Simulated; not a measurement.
# Rh4Si4Nb4, PBE: a self-consistent calculation at fixed positions

Program: an electronic-structure code (development build), plane waves with its own PAW datasets. The cell is strained, with displaced atoms. It was generated, and needn't be a real material.

## Input

Lengths are in Å, energies in eV and positions fractional. Keys for the starting density, mixing and convergence are left out.

```yaml
crystal:
  lattice:
    - [6.593395, -0.139457, -0.025019]
    - [-0.081867, 3.839323, 0.065932]
    - [-0.028577, 0.128289, 7.410036]
  atoms:
    - { symbol: Rh, position: [0.196425, 0.224718, 0.534405] }
    - { symbol: Rh, position: [0.363127, 0.800301, 0.053202] }
    - { symbol: Rh, position: [0.664925, 0.281111, 0.9179] }
    - { symbol: Rh, position: [0.808446, 0.701246, 0.441598] }
    - { symbol: Si, position: [0.782718, 0.196044, 0.604343] }
    - { symbol: Si, position: [0.749578, 0.740344, 0.164688] }
    - { symbol: Si, position: [0.295188, 0.30248, 0.866506] }
    - { symbol: Si, position: [0.243184, 0.790537, 0.370407] }
    - { symbol: Nb, position: [0.005516, 0.294289, 0.184708] }
    - { symbol: Nb, position: [0.495829, 0.751123, 0.694776] }
    - { symbol: Nb, position: [0.532846, 0.230299, 0.338295] }
    - { symbol: Nb, position: [0.962857, 0.716465, 0.805963] }
kpoints:
  mp_grid: { grid: [3, 5, 3], shift: [0.5, 0.0, 0.5] }
magnetization:
  spin_polarized: false
scf:
  occupations: { method: fermi_dirac }
  lower_state_search: "off"
hamiltonian:
  pseudopotentials: { kind: paw }
  xc: pbe
basis:
  ecutwfc: 420
```

## Result

- Free energy: -46369.7828 eV per cell, -3864.1486 eV per atom (its zero depends on the PAW datasets)
- Energy extrapolated to zero smearing: -46369.6461 eV per cell
- Valence electrons: 136
- k-points at the start of the run: 23
- Spin: not polarised

Electrons near each atom are the smooth valence density's integral over a sphere (radii in Å: Rh 1.40, Si 1.40, Nb 1.40). The spheres may overlap, only waves up to 11 Å⁻¹ are summed, and the values aren't ionic charges.

| Atom | Electrons |
|---|---|
| Rh 1 | 16.63 |
| Rh 2 | 16.44 |
| Rh 3 | 16.48 |
| Rh 4 | 16.97 |
| Si 5 | 4.19 |
| Si 6 | 4.20 |
| Si 7 | 3.85 |
| Si 8 | 4.08 |
| Nb 9 | 11.26 |
| Nb 10 | 11.40 |
| Nb 11 | 11.45 |
| Nb 12 | 11.18 |

Long-wave Fourier components of the smooth valence density, as the integral over the cell of the density times exp(-iG·r), in electrons:

| h k l | d, Å | Re | Im |
|---|---|---|---|
| 0 0 1 | 7.407 | -3.90 | 0.85 |
| 1 0 0 | 6.589 | -7.46 | 5.67 |
| 1 0 -1 | 4.939 | -7.62 | 3.06 |
| 1 0 1 | 4.907 | -11.2 | -2.50 |
| 0 1 0 | 3.835 | -2.96 | -0.49 |
| 0 0 2 | 3.703 | 14.1 | 7.80 |
| 0 1 1 | 3.454 | -7.52 | 1.18 |
| 1 -1 0 | 3.377 | -3.05 | -8.11 |
| 0 1 -1 | 3.359 | 7.24 | 3.65 |
| 2 0 0 | 3.294 | -1.83 | 3.32 |
| 1 1 0 | 3.255 | -9.29 | -10.6 |
| 1 0 -2 | 3.237 | 19.2 | -3.10 |
| 1 0 2 | 3.219 | -26.8 | -7.72 |
| 1 -1 -1 | 3.112 | -33.7 | 1.28 |

This state isn't known to be the ground state.
